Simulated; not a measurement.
# WC, PBE: a self-consistent calculation at fixed positions

Program: an electronic-structure code (development build), plane waves with its own PAW datasets. The cell is strained, with displaced atoms. It was generated, and needn't be a real material.

## Input

Lengths are in Å, energies in eV and positions fractional. Keys for the starting density, mixing and convergence are left out.

```yaml
crystal:
  lattice:
    - [1.43963, 2.472311, 0.004788]
    - [-1.446404, 2.476222, -0.000766]
    - [0.005424, 0.002268, 2.79144]
  atoms:
    - { symbol: W, position: [0.965393, 0.019221, 0.044] }
    - { symbol: C, position: [0.681841, 0.538034, 0.531989] }
kpoints:
  mp_grid: { grid: [7, 7, 6], shift: [0.5, 0.5, 0.0] }
magnetization:
  spin_polarized: false
scf:
  occupations: { method: fermi_dirac }
  lower_state_search: "off"
hamiltonian:
  pseudopotentials: { kind: paw }
  xc: pbe
basis:
  ecutwfc: 420
```

## Result

- Free energy: -10634.6200 eV per cell, -5317.3100 eV per atom (its zero depends on the PAW datasets)
- Energy extrapolated to zero smearing: -10634.6120 eV per cell
- Valence electrons: 18
- k-points at the start of the run: 148
- Spin: not polarised

Electrons near each atom are the smooth valence density's integral over a sphere (radii in Å: W 1.40, C 1.06). The spheres may overlap, only waves up to 11 Å⁻¹ are summed, and the values aren't ionic charges.

| Atom | Electrons |
|---|---|
| W 1 | 13.40 |
| C 2 | 4.34 |

Long-wave Fourier components of the smooth valence density, as its integral over the cell times exp(-iG·r), in electrons:

| h k l | d, Å | Re | Im |
|---|---|---|---|
| 0 0 1 | 2.791 | 4.34 | -1.41 |
| 0 1 0 | 2.496 | 3.81 | -0.34 |
| 1 0 0 | 2.490 | 4.85 | 2.97 |
| 1 1 0 | 2.474 | 6.05 | -1.28 |
| 0 1 -1 | 1.863 | 4.32 | 0.52 |
| 1 0 1 | 1.862 | 3.55 | -1.23 |
| 0 1 1 | 1.858 | 3.99 | -1.66 |
| 1 0 -1 | 1.854 | 3.49 | 0.70 |
| 1 1 1 | 1.853 | 3.23 | 0.47 |
| 1 1 -1 | 1.850 | 2.65 | 2.16 |
| 1 -1 0 | 1.443 | 1.67 | 0.14 |
| 1 2 0 | 1.434 | 1.48 | 0.39 |
| 2 1 0 | 1.430 | 1.90 | 0.76 |
| 0 0 2 | 1.396 | 1.48 | -0.84 |

This state isn't known to be the ground state.
